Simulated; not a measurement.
# Li4Ca2Ga, PBE: a self-consistent calculation at fixed positions

Program: an electronic-structure code (development build), plane waves with its own PAW datasets. The cell is a crystal's, with a point defect. It was generated, and needn't be a real material.

## Input

Lengths are in Å, energies in eV and positions fractional. Keys for the starting density, mixing and convergence are left out.

```yaml
crystal:
  lattice:
    - [-0.005773, 4.870048, 4.839131]
    - [4.742132, 0.091404, 4.741953]
    - [4.843159, 4.873898, -0.009623]
  atoms:
    - { symbol: Li, position: [0.638298, 0.615272, 0.609776] }
    - { symbol: Li, position: [0.113723, 0.631855, 0.623517] }
    - { symbol: Li, position: [0.612296, 0.611181, 0.153818] }
    - { symbol: Li, position: [0.610807, 0.114189, 0.669729] }
    - { symbol: Ca, position: [0.993818, 0.973556, 0.031601] }
    - { symbol: Ca, position: [0.249178, 0.267538, 0.239129] }
    - { symbol: Ga, position: [0.828733, 0.478866, 0.849049] }
kpoints:
  mp_grid: { grid: [3, 4, 3], shift: [0.5, 0.5, 0.5] }
magnetization:
  spin_polarized: false
scf:
  occupations: { method: methfessel_paxton, width: 0.0463 }
  lower_state_search: "off"
hamiltonian:
  pseudopotentials: { kind: paw }
  xc: pbe
basis:
  ecutwfc: 420
```

## Result

- Free energy: -8234.1153 eV per cell, -1176.3022 eV per atom (its zero depends on the PAW datasets)
- Energy extrapolated to zero smearing: -8234.1147 eV per cell
- Valence electrons: 45
- k-points at the start of the run: 18
- Spin: not polarised

Electrons near each atom are the smooth valence density's integral over a sphere (radii in Å: Li 1.40, Ca 1.40, Ga 1.40). The spheres may overlap, only waves up to 11 Å⁻¹ are summed, and the values aren't ionic charges.

| Atom | Electrons |
|---|---|
| Li 1 | 2.69 |
| Li 2 | 2.69 |
| Li 3 | 2.66 |
| Li 4 | 2.31 |
| Ca 5 | 8.33 |
| Ca 6 | 8.22 |
| Ga 7 | 12.05 |

Long-wave Fourier components of the smooth valence density, as its integral over the cell times exp(-iG·r), in electrons:

| h k l | d, Å | Re | Im |
|---|---|---|---|
| 0 0 1 | 5.593 | 11.7 | 3.34 |
| 1 0 0 | 5.587 | 10.1 | 6.05 |
| 1 1 1 | 5.577 | 10.9 | -4.86 |
| 0 1 0 | 5.438 | -8.10 | -4.64 |
| 1 0 1 | 4.825 | -5.33 | 8.46 |
| 0 1 1 | 4.794 | -4.23 | -9.93 |
| 1 1 0 | 4.794 | -4.14 | -8.23 |
| 1 1 2 | 3.435 | 21.7 | -1.93 |
| 2 1 1 | 3.433 | 21.9 | 0.84 |
| 1 0 -1 | 3.429 | 21.6 | 2.02 |
| 0 1 -1 | 3.370 | 5.14 | 6.73 |
| 1 -1 0 | 3.367 | 6.27 | -8.35 |
| 1 2 1 | 3.352 | 5.51 | 7.32 |
| 2 1 2 | 2.931 | 13.0 | -0.69 |

This state isn't known to be the ground state.
